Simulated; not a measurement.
# Al2LuRh2, a composed functional: a self-consistent calculation at fixed positions

Program: an electronic-structure code (development build), plane waves with its own PAW datasets. The cell is a known structure type with other elements put in, at an estimated volume. It was generated, and needn't be a real material.

## Input

Lengths are in Å, energies in eV and positions fractional. Keys for the starting density, mixing and convergence are left out.

```yaml
crystal:
  lattice:
    - [0.0, 4.02212, 0.0]
    - [4.02212, 0.0, 0.0]
    - [2.01106, 2.01106, -4.93601]
  atoms:
    - { symbol: Al, position: [0.362, 0.362, 0.276] }
    - { symbol: Al, position: [0.638, 0.638, 0.724] }
    - { symbol: Lu, position: [0.0, 0.0, 0.0] }
    - { symbol: Rh, position: [0.75, 0.25, 0.5] }
    - { symbol: Rh, position: [0.25, 0.75, 0.5] }
kpoints:
  mp_grid: { grid: [3, 3, 2], shift: [0, 0, 0] }
magnetization:
  spin_polarized: false
scf:
  occupations: { method: fermi_dirac }
hamiltonian:
  pseudopotentials: { kind: paw }
  xc: { preset: r2scan0, exx: 0.258 }
basis:
  ecutwfc: 500
```

## Result

The hybrid ran on the mesh above. Its free energy and density were then corrected to a 5×5×4 mesh, by adding the change that an r2SCAN run showed between the two meshes.

- Free energy: -28651.4570 eV per cell, -5730.2914 eV per atom (its zero depends on the PAW datasets)
- Valence electrons: 65
- k-points at the start of the run: 8
- Spin: not polarised

Electrons near each atom are the smooth valence density's integral over a sphere (radii in Å: Al 1.40, Lu 1.40, Rh 1.40). The spheres may overlap, only waves up to 11 Å⁻¹ are summed, and the values aren't ionic charges.

| Atom | Electrons |
|---|---|
| Al 1 | 3.08 |
| Al 2 | 3.08 |
| Lu 3 | 22.72 |
| Rh 4 | 16.82 |
| Rh 5 | 16.82 |

Long-wave Fourier components of the smooth valence density, as its integral over the cell times exp(-iG·r), in electrons:

| h k l | d, Å | Re | Im |
|---|---|---|---|
| 0 0 1 | 4.936 | -7.94 | 0.00 |
| 0 1 0 | 3.725 | 17.8 | 0.00 |
| 0 1 1 | 3.725 | 17.8 | 0.00 |
| 1 0 0 | 3.725 | 17.8 | 0.00 |
| 1 0 1 | 3.725 | 17.8 | 0.00 |
| 1 1 1 | 2.844 | -3.15 | 0.00 |
| 1 -1 0 | 2.844 | -3.16 | 0.00 |
| 0 1 2 | 2.547 | 15.8 | 0.00 |
| 0 1 -1 | 2.547 | 15.8 | 0.00 |
| 1 0 2 | 2.547 | 15.8 | 0.00 |
| 1 0 -1 | 2.547 | 15.8 | 0.00 |
| 0 0 2 | 2.468 | 32.4 | 0.00 |
| 1 1 0 | 2.464 | 32.6 | 0.00 |
| 1 1 2 | 2.464 | 32.6 | 0.00 |

This state isn't known to be the ground state.
